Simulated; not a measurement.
# Cl4Fe6Li, r2SCAN: a self-consistent calculation at fixed positions

Program: an electronic-structure code (development build), plane waves with its own PAW datasets. The cell is a known structure type with other elements put in, at an estimated volume. It was generated, and needn't be a real material.

## Input

Lengths are in Å, energies in eV and positions fractional. Keys for the starting density, mixing and convergence are left out.

```yaml
crystal:
  lattice:
    - [0.0, 5.43997, 0.0]
    - [4.711586, -2.719985, 0.0]
    - [3.137218, 0.0, -7.066214]
  atoms:
    - { symbol: Cl, position: [0.333, 0.666, 0.5] }
    - { symbol: Cl, position: [0.667, 0.334, 0.5] }
    - { symbol: Cl, position: [0.126, 0.252, 0.878] }
    - { symbol: Cl, position: [0.874, 0.748, 0.122] }
    - { symbol: Fe, position: [0.401, 0.802, 0.191] }
    - { symbol: Fe, position: [0.599, 0.198, 0.809] }
    - { symbol: Li, position: [0.0, 0.0, 0.5] }
    - { symbol: Fe, position: [0.605, 0.71, 0.81] }
    - { symbol: Fe, position: [0.895, 0.29, 0.19] }
    - { symbol: Fe, position: [0.395, 0.29, 0.19] }
    - { symbol: Fe, position: [0.105, 0.71, 0.81] }
kpoints:
  mp_grid: { grid: [4, 4, 3], shift: [0.0, 0.0, 0.0] }
magnetization:
  spin_polarized: false
scf:
  occupations: { method: fermi_dirac }
  lower_state_search: "off"
hamiltonian:
  pseudopotentials: { kind: paw }
  xc: r2scan
basis:
  ecutwfc: 500
```

## Result

- Free energy: -31439.2123 eV per cell, -2858.1102 eV per atom (its zero depends on the PAW datasets)
- Energy extrapolated to zero smearing: -31438.7427 eV per cell
- Valence electrons: 127
- k-points at the start of the run: 17
- Spin: not polarised

Electrons near each atom are the smooth valence density's integral over a sphere (radii in Å: Cl 1.28, Fe 1.40, Li 1.40). The spheres may overlap, only waves up to 11 Å⁻¹ are summed, and the values aren't ionic charges.

| Atom | Electrons |
|---|---|
| Cl 1 | 6.27 |
| Cl 2 | 6.27 |
| Cl 3 | 6.30 |
| Cl 4 | 6.30 |
| Fe 5 | 15.42 |
| Fe 6 | 15.42 |
| Li 7 | 2.60 |
| Fe 8 | 15.29 |
| Fe 9 | 15.29 |
| Fe 10 | 15.29 |
| Fe 11 | 15.29 |

Long-wave Fourier components of the smooth valence density, as its integral over the cell times exp(-iG·r), in electrons:

| h k l | d, Å | Re | Im |
|---|---|---|---|
| 0 0 1 | 7.066 | 26.6 | 0.00 |
| 1 0 0 | 4.599 | -17.9 | 0.00 |
| 1 -1 0 | 4.599 | -17.9 | 0.00 |
| 0 1 1 | 4.599 | -16.9 | 0.00 |
| 0 1 0 | 4.306 | -7.78 | 0.00 |
| 1 0 1 | 4.305 | -9.95 | 0.00 |
| 1 -1 -1 | 4.305 | -9.95 | 0.00 |
| 0 0 2 | 3.533 | -43.6 | 0.00 |
| 1 0 -1 | 3.522 | 8.50 | 0.00 |
| 1 -1 1 | 3.522 | 8.50 | 0.00 |
| 0 1 2 | 3.520 | -8.04 | 0.00 |
| 0 1 -1 | 3.152 | 16.9 | 0.00 |
| 1 0 2 | 3.151 | 8.34 | 0.00 |
| 1 -1 -2 | 3.151 | 8.34 | 0.00 |

This state isn't known to be the ground state.
